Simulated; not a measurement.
# Ba2Zn2P2F2, r2SCAN: a self-consistent calculation at fixed positions

Program: an electronic-structure code (development build), plane waves with its own PAW datasets. The cell is strained, with displaced atoms. It was generated, and needn't be a real material.

## Input

Lengths are in Å, energies in eV and positions fractional. Keys for the starting density, mixing and convergence are left out.

```yaml
crystal:
  lattice:
    - [4.196674, 0.032454, -0.068077]
    - [0.032454, 4.171324, -0.011943]
    - [-0.154904, -0.027176, 9.964624]
  atoms:
    - { symbol: Ba, position: [0.247876, 0.256438, 0.333724] }
    - { symbol: Ba, position: [0.74588, 0.7405, 0.663398] }
    - { symbol: Zn, position: [0.239834, 0.7626, 0.001787] }
    - { symbol: Zn, position: [0.755279, 0.241764, 0.007965] }
    - { symbol: P, position: [0.745505, 0.76478, 0.149243] }
    - { symbol: P, position: [0.253954, 0.2468, 0.842729] }
    - { symbol: F, position: [0.253823, 0.745819, 0.5003] }
    - { symbol: F, position: [0.763883, 0.245663, 0.499614] }
kpoints:
  mp_grid: { grid: [4, 4, 2], shift: [0.0, 0.5, 0.5] }
magnetization:
  spin_polarized: false
scf:
  occupations: { method: fermi_dirac, width: 0.0377 }
  lower_state_search: "off"
hamiltonian:
  pseudopotentials: { kind: paw }
  xc: r2scan
basis:
  ecutwfc: 500
```

## Result

- Free energy: -21728.8435 eV per cell, -2716.1054 eV per atom (its zero depends on the PAW datasets)
- Energy extrapolated to zero smearing: -21728.8435 eV per cell
- Valence electrons: 68
- k-points at the start of the run: 16
- Spin: not polarised

Electrons near each atom are the smooth valence density's integral over a sphere (radii in Å: Ba 1.40, Zn 1.40, P 1.39, F 0.96). The spheres may overlap, only waves up to 11 Å⁻¹ are summed, and the values aren't ionic charges.

| Atom | Electrons |
|---|---|
| Ba 1 | 7.33 |
| Ba 2 | 7.33 |
| Zn 3 | 11.18 |
| Zn 4 | 11.19 |
| P 5 | 4.55 |
| P 6 | 4.44 |
| F 7 | 6.74 |
| F 8 | 6.74 |

Long-wave Fourier components of the smooth valence density, as its integral over the cell times exp(-iG·r), in electrons:

| h k l | d, Å | Re | Im |
|---|---|---|---|
| 0 0 1 | 9.961 | 5.51 | -0.62 |
| 0 0 2 | 4.980 | 24.9 | -1.47 |
| 1 0 0 | 4.195 | 1.14 | 0.00 |
| 0 1 0 | 4.171 | 1.10 | -0.03 |
| 1 0 -1 | 3.910 | 4.01 | 0.24 |
| 0 1 -1 | 3.854 | 5.95 | 0.30 |
| 0 1 1 | 3.840 | -2.60 | -0.27 |
| 1 0 1 | 3.823 | -2.98 | -0.13 |
| 0 0 3 | 3.320 | 9.69 | -1.73 |
| 1 0 -2 | 3.260 | -10.3 | 0.16 |
| 0 1 -2 | 3.206 | -8.75 | 0.48 |
| 0 1 2 | 3.189 | 11.2 | 0.19 |
| 1 0 2 | 3.159 | 12.2 | 0.34 |
| 1 1 0 | 2.981 | 17.5 | -0.36 |

This state isn't known to be the ground state.
